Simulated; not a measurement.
# Y2Mn2O6, a composed functional: a self-consistent calculation at fixed positions

Program: an electronic-structure code (development build), plane waves with its own PAW datasets. The cell is a slab in vacuum. It was generated, and needn't be a real material.

## Input

Lengths are in Å, energies in eV and positions fractional. Keys for the starting density, mixing and convergence are left out.

```yaml
crystal:
  lattice:
    - [3.828726, 0.0, 0.0]
    - [-2.124404, 11.621828, 0.0]
    - [0.0, 0.0, 12.105907]
  atoms:
    - { symbol: "Y", position: [0.088537, 0.976597, 0.041266] }
    - { symbol: "Y", position: [0.331007, 0.459599, 0.180158] }
    - { symbol: Mn, position: [0.710484, 0.239107, 0.028556], spin: 4.5 }
    - { symbol: Mn, position: [0.438982, 0.727572, 0.047506], spin: -4.5 }
    - { symbol: O, position: [0.175369, 0.216788, 0.109549] }
    - { symbol: O, position: [0.43903, 0.671845, 0.229769] }
    - { symbol: O, position: [0.132344, 0.031694, 0.233569] }
    - { symbol: O, position: [0.384402, 0.583165, 0.014392] }
    - { symbol: O, position: [0.7541, 0.395625, 0.072072] }
    - { symbol: O, position: [0.585889, 0.878155, 0.089761] }
kpoints:
  mp_grid: { grid: [5, 2, 1], shift: [0.5, 0.0, 0.0] }
magnetization:
  spin_polarized: true
scf:
  occupations: { method: fermi_dirac, width: 0.0101 }
hamiltonian:
  pseudopotentials: { kind: paw }
  xc: { exchange: rpbe, correlation: pbe }
basis:
  ecutwfc: 420
```

## Result

- Free energy: -18929.0065 eV per cell, -1892.9007 eV per atom (its zero depends on the PAW datasets)
- Energy extrapolated to zero smearing: -18929.0065 eV per cell
- Valence electrons: 88
- k-points at the start of the run: 6
- Spin: collinear
- Total spin moment of the cell: about 0.0 μB

Electrons near each atom are the smooth valence density's integral over a sphere (radii in Å: Y 1.40, Mn 1.40, O 0.95). The spheres may overlap, only waves up to 11 Å⁻¹ are summed, and the values aren't ionic charges. The spin moments are the program's own, from other spheres that don't overlap.

| Atom | Electrons | Spin moment, μB |
|---|---|---|
| Y 1 | 8.80 | 0.03 |
| Y 2 | 8.67 | -0.01 |
| Mn 3 | 14.14 | 3.47 |
| Mn 4 | 14.93 | -2.92 |
| O 5 | 5.46 | -0.07 |
| O 6 | 5.35 | 0.33 |
| O 7 | 5.24 | -1.07 |
| O 8 | 5.60 | 0.01 |
| O 9 | 5.60 | 0.09 |
| O 10 | 5.68 | -0.04 |

Long-wave Fourier components of the smooth valence density, as its integral over the cell times exp(-iG·r), in electrons:

| h k l | d, Å | Re | Im |
|---|---|---|---|
| 0 0 1 | 12.106 | 64.6 | -40.9 |
| 0 1 0 | 11.622 | -2.09 | 0.74 |
| 0 1 1 | 8.384 | 0.58 | 1.39 |
| 0 1 -1 | 8.384 | -1.76 | -3.52 |
| 0 0 2 | 6.053 | 27.1 | -42.1 |
| 0 2 0 | 5.811 | -8.87 | -2.33 |
| 0 1 2 | 5.369 | 1.23 | 0.16 |
| 0 1 -2 | 5.369 | 4.30 | -3.79 |
| 0 2 1 | 5.239 | -13.9 | -1.00 |
| 0 2 -1 | 5.239 | -12.5 | 2.96 |
| 0 2 2 | 4.192 | -11.9 | 7.52 |
| 0 2 -2 | 4.192 | -23.5 | -3.06 |
| 0 0 3 | 4.035 | 15.4 | -25.1 |
| 0 3 0 | 3.874 | 8.38 | 4.27 |

This state isn't known to be the ground state.
